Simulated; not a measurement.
# O3LaV, PBE with spin-orbit coupling: a self-consistent calculation at fixed positions

Program: an electronic-structure code (development build), plane waves with its own PAW datasets. The cell is a known structure type with other elements put in, at an estimated volume. It was generated, and needn't be a real material.

## Input

Lengths are in Å, energies in eV and positions fractional. Keys for the starting density, mixing and convergence are left out.

```yaml
crystal:
  lattice:
    - [3.868691, 0.0, 0.0]
    - [0.0, 3.868691, 0.0]
    - [0.0, 0.0, 3.868691]
  atoms:
    - { symbol: O, position: [0.5, 0.5, 0.0] }
    - { symbol: O, position: [0.0, 0.5, 0.5] }
    - { symbol: O, position: [0.5, 0.0, 0.5] }
    - { symbol: La, position: [0.0, 0.0, 0.0] }
    - { symbol: V, position: [0.5, 0.5, 0.5], spin: 2, spin_axis: [0.0, 0.0, 1.0] }
kpoints:
  mp_grid: { grid: [5, 5, 5], shift: [0.0, 0.0, 0.0] }
magnetization:
  noncollinear: true
  spin_orbit: true
scf:
  occupations: { method: gaussian, width: 0.0452 }
hamiltonian:
  pseudopotentials: { kind: paw_fr }
  xc: pbe
basis:
  ecutwfc: 420
```

## Result

- Free energy: -10877.0180 eV per cell, -2175.4036 eV per atom (its zero depends on the PAW datasets)
- Energy extrapolated to zero smearing: -10877.0165 eV per cell
- Valence electrons: 42
- k-points at the start of the run: 18
- Spin: spinor wavefunctions
- Total spin moment of the cell: about (0.0, 0.0, 1.8) μB

Electrons near each atom are the smooth valence density's integral over a sphere (radii in Å: O 0.95, La 1.40, V 1.40). The spheres may overlap, only waves up to 11 Å⁻¹ are summed, and the values aren't ionic charges. The spin moments are the program's own, under a smooth weight round each atom that overlaps its neighbours', so an atom can show some of a neighbour's spin and they needn't add up to the total.

| Atom | Electrons | Spin moment (x, y, z), μB |
|---|---|---|
| O 1 | 5.76 | 0.00, 0.00, 0.19 |
| O 2 | 5.76 | 0.00, 0.00, 0.19 |
| O 3 | 5.76 | 0.00, 0.00, 0.19 |
| La 4 | 8.16 | 0.00, 0.00, 0.08 |
| V 5 | 13.55 | 0.00, 0.00, 1.32 |

Long-wave Fourier components of the smooth valence density, as the integral over the cell of the density times exp(-iG·r), in electrons:

| h k l | d, Å | Re | Im |
|---|---|---|---|
| 0 0 1 | 3.869 | -9.05 | 0.00 |
| 0 1 0 | 3.869 | -9.05 | 0.00 |
| 1 0 0 | 3.869 | -9.05 | 0.00 |
| 0 1 1 | 2.736 | 6.92 | 0.00 |
| 0 1 -1 | 2.736 | 6.92 | 0.00 |
| 1 0 1 | 2.736 | 6.92 | 0.00 |
| 1 0 -1 | 2.736 | 6.92 | 0.00 |
| 1 1 0 | 2.736 | 6.92 | 0.00 |
| 1 -1 0 | 2.736 | 6.92 | 0.00 |
| 1 1 1 | 2.234 | 6.14 | 0.00 |
| 1 1 -1 | 2.234 | 6.14 | 0.00 |
| 1 -1 1 | 2.234 | 6.14 | 0.00 |
| 1 -1 -1 | 2.234 | 6.14 | 0.00 |
| 0 0 2 | 1.934 | 15.4 | 0.00 |

A later search on this cell and these settings reached a state 13 meV per atom lower, so the state above isn't the ground state.
